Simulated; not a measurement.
# CO, PBE: a self-consistent calculation at fixed positions

Program: an electronic-structure code (development build), plane waves with its own PAW datasets. The system is an isolated atom, molecule or cluster in a periodic box.

## Input

Lengths are in Å, energies in eV and positions fractional. Keys for the starting density, mixing and convergence are left out.

```yaml
crystal:
  lattice:
    - [10.128608, 0.0, 0.0]
    - [0.0, 11.796348, 0.0]
    - [0.0, 0.0, 10.528865]
  atoms:
    - { symbol: C, position: [0.495027928, 0.452086978, 0.520260469], spin: 2.0 }
    - { symbol: O, position: [0.504972072, 0.547913022, 0.479739531] }
kpoints:
  mp_grid: { grid: [1, 1, 1], shift: [0.0, 0.0, 0.0] }
magnetization:
  spin_polarized: true
scf:
  occupations: { method: fermi_dirac }
hamiltonian:
  pseudopotentials: { kind: paw }
  xc: pbe
basis:
  ecutwfc: 420
```

## Result

- Free energy: -816.3249 eV per cell, -408.1624 eV per atom (its zero depends on the PAW datasets)
- Energy extrapolated to zero smearing: -816.3249 eV per cell
- Valence electrons: 10
- k-points at the start of the run: 1
- Spin: collinear, with every site's spin moment under 0.01 μB

Electrons near each atom are the smooth valence density's integral over a sphere (radii in Å: C 1.06, O 0.95). The spheres may overlap, only waves up to 11 Å⁻¹ are summed, and the values aren't ionic charges.

| Atom | Electrons |
|---|---|
| C 1 | 4.29 |
| O 2 | 5.83 |

Long-wave Fourier components of the smooth valence density, as its integral over the cell times exp(-iG·r), in electrons:

| h k l | d, Å | Re | Im |
|---|---|---|---|
| 0 1 0 | 11.796 | -9.22 | 0.61 |
| 0 0 1 | 10.529 | -9.54 | -0.26 |
| 1 0 0 | 10.129 | -9.59 | 0.06 |
| 0 1 1 | 7.855 | 9.19 | -0.35 |
| 0 1 -1 | 7.855 | 8.42 | -0.87 |
| 1 1 0 | 7.685 | 8.76 | -0.68 |
| 1 -1 0 | 7.685 | 8.94 | 0.55 |
| 1 0 1 | 7.299 | 9.20 | 0.20 |
| 1 0 -1 | 7.299 | 9.12 | -0.33 |
| 1 1 1 | 6.207 | -8.77 | 0.42 |
| 1 1 -1 | 6.207 | -7.96 | 0.94 |
| 1 -1 1 | 6.207 | -8.21 | -0.81 |
| 1 -1 -1 | 6.207 | -8.88 | -0.29 |
| 0 2 0 | 5.898 | 7.18 | -1.22 |

This state isn't known to be the ground state.
